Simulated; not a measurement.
# Ge2ThRu2, r2SCAN: a self-consistent calculation at fixed positions

Program: an electronic-structure code (development build), plane waves with its own PAW datasets. The cell is strained, with displaced atoms. It was generated, and needn't be a real material.

## Input

Lengths are in Å, energies in eV and positions fractional. Keys for the starting density, mixing and convergence are left out.

```yaml
crystal:
  lattice:
    - [-0.00535, 4.266495, -0.031384]
    - [4.348786, -0.00535, 0.044401]
    - [2.119955, 2.16716, -5.08852]
  atoms:
    - { symbol: Ge, position: [0.386005, 0.404782, 0.224766] }
    - { symbol: Ge, position: [0.621381, 0.633483, 0.734046] }
    - { symbol: Th, position: [0.006401, 0.986576, 0.005988] }
    - { symbol: Ru, position: [0.765359, 0.235292, 0.503805] }
    - { symbol: Ru, position: [0.273584, 0.749095, 0.490365] }
kpoints:
  mp_grid: { grid: [5, 5, 4], shift: [0.0, 0.5, 0.5] }
magnetization:
  spin_polarized: false
scf:
  occupations: { method: fermi_dirac, width: 0.013 }
  lower_state_search: "off"
hamiltonian:
  pseudopotentials: { kind: paw }
  xc: r2scan
basis:
  ecutwfc: 500
```

## Result

- Free energy: -33635.0032 eV per cell, -6727.0006 eV per atom (its zero depends on the PAW datasets)
- Energy extrapolated to zero smearing: -33635.0025 eV per cell
- Valence electrons: 72
- k-points at the start of the run: 50
- Spin: not polarised

Electrons near each atom are the smooth valence density's integral over a sphere (radii in Å: Ge 1.40, Th 1.40, Ru 1.40). The spheres may overlap, only waves up to 11 Å⁻¹ are summed, and the values aren't ionic charges.

| Atom | Electrons |
|---|---|
| Ge 1 | 13.37 |
| Ge 2 | 13.50 |
| Th 3 | 8.44 |
| Ru 4 | 15.26 |
| Ru 5 | 15.26 |

Long-wave Fourier components of the smooth valence density, as the integral over the cell of the density times exp(-iG·r), in electrons:

| h k l | d, Å | Re | Im |
|---|---|---|---|
| 0 0 1 | 5.094 | -18.3 | -0.69 |
| 0 1 0 | 4.029 | -9.58 | 2.58 |
| 0 1 1 | 3.970 | -9.15 | 0.15 |
| 1 0 1 | 3.955 | -9.79 | -2.05 |
| 1 0 0 | 3.915 | -11.1 | 0.22 |
| 1 -1 0 | 3.049 | 3.89 | 4.81 |
| 1 1 1 | 3.042 | 3.69 | 0.85 |
| 0 1 -1 | 2.703 | 12.6 | -2.53 |
| 1 0 2 | 2.676 | 16.1 | 2.51 |
| 0 1 2 | 2.650 | 14.8 | 1.74 |
| 1 -1 1 | 2.645 | 20.4 | -2.87 |
| 1 0 -1 | 2.638 | 15.4 | -1.95 |
| 1 1 0 | 2.616 | 21.4 | -1.40 |
| 1 1 2 | 2.607 | 18.4 | -0.81 |

This state isn't known to be the ground state.
